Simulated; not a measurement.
# As2Zn2Na3LaO8, PBE: a self-consistent calculation at fixed positions

Program: an electronic-structure code (development build), plane waves with its own PAW datasets. The cell is a crystal's, with a point defect. It was generated, and needn't be a real material.

## Input

Lengths are in Å, energies in eV and positions fractional. Keys for the starting density, mixing and convergence are left out.

```yaml
crystal:
  lattice:
    - [7.485136, -0.011123, -0.012285]
    - [-0.008679, 5.822321, 0.003305]
    - [-0.002725, 0.003145, 5.5646]
  atoms:
    - { symbol: As, position: [0.247961, 0.690209, 0.999299] }
    - { symbol: As, position: [0.743594, 0.30542, 0.502532] }
    - { symbol: Zn, position: [0.002377, 0.175318, 0.983673] }
    - { symbol: Zn, position: [0.499201, 0.811155, 0.490091] }
    - { symbol: Na, position: [0.253557, 0.3113, 0.495859] }
    - { symbol: La, position: [0.750873, 0.674546, 0.994215] }
    - { symbol: Na, position: [0.995901, 0.811532, 0.48987] }
    - { symbol: Na, position: [0.500748, 0.175576, 0.995776] }
    - { symbol: O, position: [0.223039, 0.378638, 0.932493] }
    - { symbol: O, position: [0.723094, 0.62391, 0.42224] }
    - { symbol: O, position: [0.274012, 0.691345, 0.321261] }
    - { symbol: O, position: [0.772853, 0.296427, 0.831239] }
    - { symbol: O, position: [0.053534, 0.851549, 0.925523] }
    - { symbol: O, position: [0.548852, 0.160364, 0.417903] }
    - { symbol: O, position: [0.456263, 0.78159, 0.85742] }
    - { symbol: O, position: [0.95355, 0.216835, 0.366061] }
kpoints:
  mp_grid: { grid: [3, 3, 3], shift: [0.0, 0.0, 0.0] }
magnetization:
  spin_polarized: false
scf:
  occupations: { method: fermi_dirac }
  lower_state_search: "off"
hamiltonian:
  pseudopotentials: { kind: paw }
  xc: pbe
basis:
  ecutwfc: 420
```

## Result

- Free energy: -31601.1848 eV per cell, -1975.0740 eV per atom (its zero depends on the PAW datasets)
- Energy extrapolated to zero smearing: -31601.1507 eV per cell
- Valence electrons: 140
- k-points at the start of the run: 14
- Spin: not polarised

Electrons near each atom are the smooth valence density's integral over a sphere (radii in Å: As 1.40, Zn 1.40, Na 1.40, La 1.40, O 0.95). The spheres may overlap, only waves up to 11 Å⁻¹ are summed, and the values aren't ionic charges.

| Atom | Electrons |
|---|---|
| As 1 | 15.46 |
| As 2 | 15.40 |
| Zn 3 | 11.52 |
| Zn 4 | 11.43 |
| Na 5 | 8.29 |
| La 6 | 8.25 |
| Na 7 | 8.34 |
| Na 8 | 8.37 |
| O 9 | 5.66 |
| O 10 | 5.69 |
| O 11 | 5.70 |
| O 12 | 5.73 |
| O 13 | 5.75 |
| O 14 | 5.72 |
| O 15 | 5.72 |
| O 16 | 5.65 |

Long-wave Fourier components of the smooth valence density, as its integral over the cell times exp(-iG·r), in electrons:

| h k l | d, Å | Re | Im |
|---|---|---|---|
| 1 0 0 | 7.485 | -0.63 | 0.48 |
| 0 1 0 | 5.822 | -3.52 | -0.24 |
| 0 0 1 | 5.565 | 0.07 | -0.12 |
| 1 -1 0 | 4.602 | -17.0 | 8.53 |
| 1 1 0 | 4.589 | 18.5 | -7.53 |
| 1 0 -1 | 4.470 | 11.5 | -19.7 |
| 1 0 1 | 4.461 | 8.69 | -19.6 |
| 0 1 1 | 4.025 | 3.09 | 6.60 |
| 0 1 -1 | 4.021 | -0.58 | 5.39 |
| 2 0 0 | 3.743 | -4.59 | -1.75 |
| 1 -1 -1 | 3.550 | 1.10 | 5.58 |
| 1 -1 1 | 3.543 | 1.61 | 5.83 |
| 1 1 -1 | 3.541 | 3.49 | 4.37 |
| 1 1 1 | 3.540 | 7.73 | 5.98 |

This state isn't known to be the ground state.
